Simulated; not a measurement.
# Ag2La, r2SCAN: a self-consistent calculation at fixed positions

Program: an electronic-structure code (development build), plane waves with its own PAW datasets. The cell is a known structure type with other elements put in, at an estimated volume. It was generated, and needn't be a real material.

## Input

Lengths are in Å, energies in eV and positions fractional. Keys for the starting density, mixing and convergence are left out.

```yaml
crystal:
  lattice:
    - [4.767706, 0.0, 0.0]
    - [-2.383853, 4.128958, 0.0]
    - [0.0, 0.0, 3.508493]
  atoms:
    - { symbol: Ag, position: [0.3333, 0.6667, 0.45] }
    - { symbol: Ag, position: [0.6667, 0.3333, 0.55] }
    - { symbol: La, position: [0.0, 0.0, 0.0] }
kpoints:
  mp_grid: { grid: [4, 4, 5], shift: [0.0, 0.0, 0.0] }
magnetization:
  spin_polarized: false
scf:
  occupations: { method: fermi_dirac }
  lower_state_search: "off"
hamiltonian:
  pseudopotentials: { kind: paw }
  xc: r2scan
basis:
  ecutwfc: 500
```

## Result

- Free energy: -21473.3363 eV per cell, -7157.7788 eV per atom (its zero depends on the PAW datasets)
- Energy extrapolated to zero smearing: -21473.2893 eV per cell
- Valence electrons: 49
- k-points at the start of the run: 27
- Spin: not polarised

Electrons near each atom are the smooth valence density's integral over a sphere (radii in Å: Ag 1.40, La 1.40). The spheres may overlap, only waves up to 11 Å⁻¹ are summed, and the values aren't ionic charges.

| Atom | Electrons |
|---|---|
| Ag 1 | 18.19 |
| Ag 2 | 18.19 |
| La 3 | 8.22 |

Long-wave Fourier components of the smooth valence density, as its integral over the cell times exp(-iG·r), in electrons:

| h k l | d, Å | Re | Im |
|---|---|---|---|
| 0 1 0 | 4.129 | -9.04 | 0.00 |
| 1 0 0 | 4.129 | -9.04 | 0.00 |
| 1 -1 0 | 4.129 | -9.07 | 0.00 |
| 0 0 1 | 3.509 | -21.7 | 0.00 |
| 0 1 1 | 2.674 | 20.3 | 0.00 |
| 0 1 -1 | 2.674 | 7.95 | 0.00 |
| 1 0 1 | 2.674 | 7.95 | 0.00 |
| 1 0 -1 | 2.674 | 20.3 | 0.00 |
| 1 -1 1 | 2.674 | 20.3 | 0.00 |
| 1 -1 -1 | 2.674 | 7.96 | 0.00 |
| 1 1 0 | 2.384 | 23.0 | 0.00 |
| 1 -2 0 | 2.384 | 23.0 | 0.00 |
| 2 -1 0 | 2.384 | 23.0 | 0.00 |
| 0 2 0 | 2.064 | -7.14 | 0.00 |

This state isn't known to be the ground state.
